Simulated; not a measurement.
# H2Pr, PBE: a self-consistent calculation at fixed positions

Program: an electronic-structure code (development build), plane waves with its own PAW datasets. The cell is a known structure type with other elements put in, then strained and with its atoms displaced. It was generated, and needn't be a real material.

## Input

Lengths are in Å, energies in eV and positions fractional. Keys for the starting density, mixing and convergence are left out.

```yaml
crystal:
  lattice:
    - [0.071296, 2.818957, 2.637035]
    - [2.636997, 0.111927, 2.596405]
    - [2.80698, 2.94831, -0.058057]
  atoms:
    - { symbol: H, position: [0.251031, 0.2351, 0.258361] }
    - { symbol: H, position: [0.770261, 0.746974, 0.758507] }
    - { symbol: Pr, position: [0.997831, 0.024394, 0.971376] }
kpoints:
  mp_grid: { grid: [6, 6, 6], shift: [0.5, 0.0, 0.5] }
magnetization:
  spin_polarized: false
scf:
  occupations: { method: fermi_dirac }
  lower_state_search: "off"
hamiltonian:
  pseudopotentials: { kind: paw }
  xc: pbe
basis:
  ecutwfc: 420
```

## Result

- Free energy: -6967.3527 eV per cell, -2322.4509 eV per atom (its zero depends on the PAW datasets)
- Energy extrapolated to zero smearing: -6967.1344 eV per cell
- Valence electrons: 15
- k-points at the start of the run: 108
- Spin: not polarised

Electrons near each atom are the smooth valence density's integral over a sphere (radii in Å: H 0.66, Pr 1.40). The spheres may overlap, only waves up to 11 Å⁻¹ are summed, and the values aren't ionic charges.

| Atom | Electrons |
|---|---|
| H 1 | 0.68 |
| H 2 | 0.69 |
| Pr 3 | 10.41 |

Long-wave Fourier components of the smooth valence density, as the integral over the cell of the density times exp(-iG·r), in electrons:

| h k l | d, Å | Re | Im |
|---|---|---|---|
| 0 0 1 | 3.271 | 6.14 | 1.11 |
| 1 1 1 | 3.176 | 5.83 | 0.25 |
| 1 0 0 | 3.078 | 5.83 | 0.07 |
| 0 1 0 | 3.013 | 5.55 | -0.84 |
| 1 0 1 | 2.819 | 3.59 | 1.18 |
| 0 1 1 | 2.677 | 3.34 | 0.13 |
| 1 1 0 | 2.644 | 3.23 | -0.64 |
| 1 1 2 | 2.032 | 3.51 | 0.44 |
| 0 1 -1 | 1.933 | 3.00 | -0.62 |
| 2 1 1 | 1.925 | 3.06 | -0.01 |
| 1 0 -1 | 1.917 | 3.01 | -0.37 |
| 1 -1 0 | 1.862 | 2.75 | 0.21 |
| 1 2 1 | 1.848 | 2.70 | -0.22 |
| 1 0 2 | 1.733 | 1.28 | 0.52 |

This state isn't known to be the ground state. Spin polarisation was switched off, and a magnetic state may lie much lower.
